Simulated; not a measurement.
# Au2Sc2O6NdRb, PBE: a self-consistent calculation at fixed positions

Program: an electronic-structure code (development build), plane waves with its own PAW datasets. The cell is a stack of two films. It was generated, and needn't be a real material.

## Input

Lengths are in Å, energies in eV and positions fractional. Keys for the starting density, mixing and convergence are left out.

```yaml
crystal:
  lattice:
    - [3.531707, -0.10138, -0.008268]
    - [1.678056, 2.923079, 0.130557]
    - [-0.045412, 0.854274, 19.311222]
  atoms:
    - { symbol: Au, position: [0.66311, 0.412342, 0.32889] }
    - { symbol: Au, position: [0.016887, 0.899673, 0.038722] }
    - { symbol: Sc, position: [0.283587, 0.251551, 0.187148] }
    - { symbol: Sc, position: [0.352613, 0.1978, 0.498623] }
    - { symbol: O, position: [0.661773, 0.477595, 0.235206] }
    - { symbol: O, position: [0.952912, 0.899784, 0.538973] }
    - { symbol: O, position: [0.66621, 0.502753, 0.432338] }
    - { symbol: O, position: [0.917139, 0.957623, 0.143999] }
    - { symbol: Nd, position: [0.981128, 0.709635, 0.837423] }
    - { symbol: Rb, position: [0.680622, 0.322516, 0.645863] }
    - { symbol: O, position: [0.644678, 0.302027, 0.898532] }
    - { symbol: O, position: [0.264096, 0.062982, 0.78682] }
kpoints:
  mp_grid: { grid: [6, 6, 1], shift: [0.0, 0.5, 0.0] }
magnetization:
  spin_polarized: false
scf:
  occupations: { method: cold, width: 0.0857 }
  lower_state_search: "off"
hamiltonian:
  pseudopotentials: { kind: paw }
  xc: pbe
basis:
  ecutwfc: 420
```

## Result

- Free energy: -44579.8022 eV per cell, -3714.9835 eV per atom (its zero depends on the PAW datasets)
- Energy extrapolated to zero smearing: -44579.7962 eV per cell
- Valence electrons: 119
- k-points at the start of the run: 18
- Spin: not polarised

Electrons near each atom are the smooth valence density's integral over a sphere (radii in Å: Au 1.40, Sc 1.40, O 0.95, Nd 1.40, Rb 1.40). The spheres may overlap, only waves up to 11 Å⁻¹ are summed, and the values aren't ionic charges.

| Atom | Electrons |
|---|---|
| Au 1 | 18.22 |
| Au 2 | 17.63 |
| Sc 3 | 9.74 |
| Sc 4 | 9.69 |
| O 5 | 5.84 |
| O 6 | 5.70 |
| O 7 | 5.61 |
| O 8 | 5.68 |
| Nd 9 | 11.86 |
| Rb 10 | 7.55 |
| O 11 | 5.58 |
| O 12 | 5.71 |

Long-wave Fourier components of the smooth valence density, as its integral over the cell times exp(-iG·r), in electrons:

| h k l | d, Å | Re | Im |
|---|---|---|---|
| 0 0 1 | 19.253 | 3.65 | -14.8 |
| 0 0 2 | 9.626 | -0.42 | 6.38 |
| 0 0 3 | 6.418 | -11.5 | -0.52 |
| 0 0 4 | 4.813 | 0.89 | -19.4 |
| 0 0 5 | 3.851 | 1.57 | -9.84 |
| 0 0 6 | 3.209 | 26.5 | -11.9 |
| 1 0 0 | 3.111 | 5.95 | 12.9 |
| 1 0 -1 | 3.094 | 11.7 | -14.0 |
| 1 0 1 | 3.048 | 28.0 | 0.74 |
| 1 0 -2 | 3.002 | 22.5 | 8.14 |
| 0 1 1 | 2.967 | 6.56 | 23.1 |
| 0 1 0 | 2.961 | -0.14 | -11.4 |
| 1 1 0 | 2.956 | 23.0 | 6.68 |
| 1 1 1 | 2.941 | -2.16 | 2.10 |

This state isn't known to be the ground state.
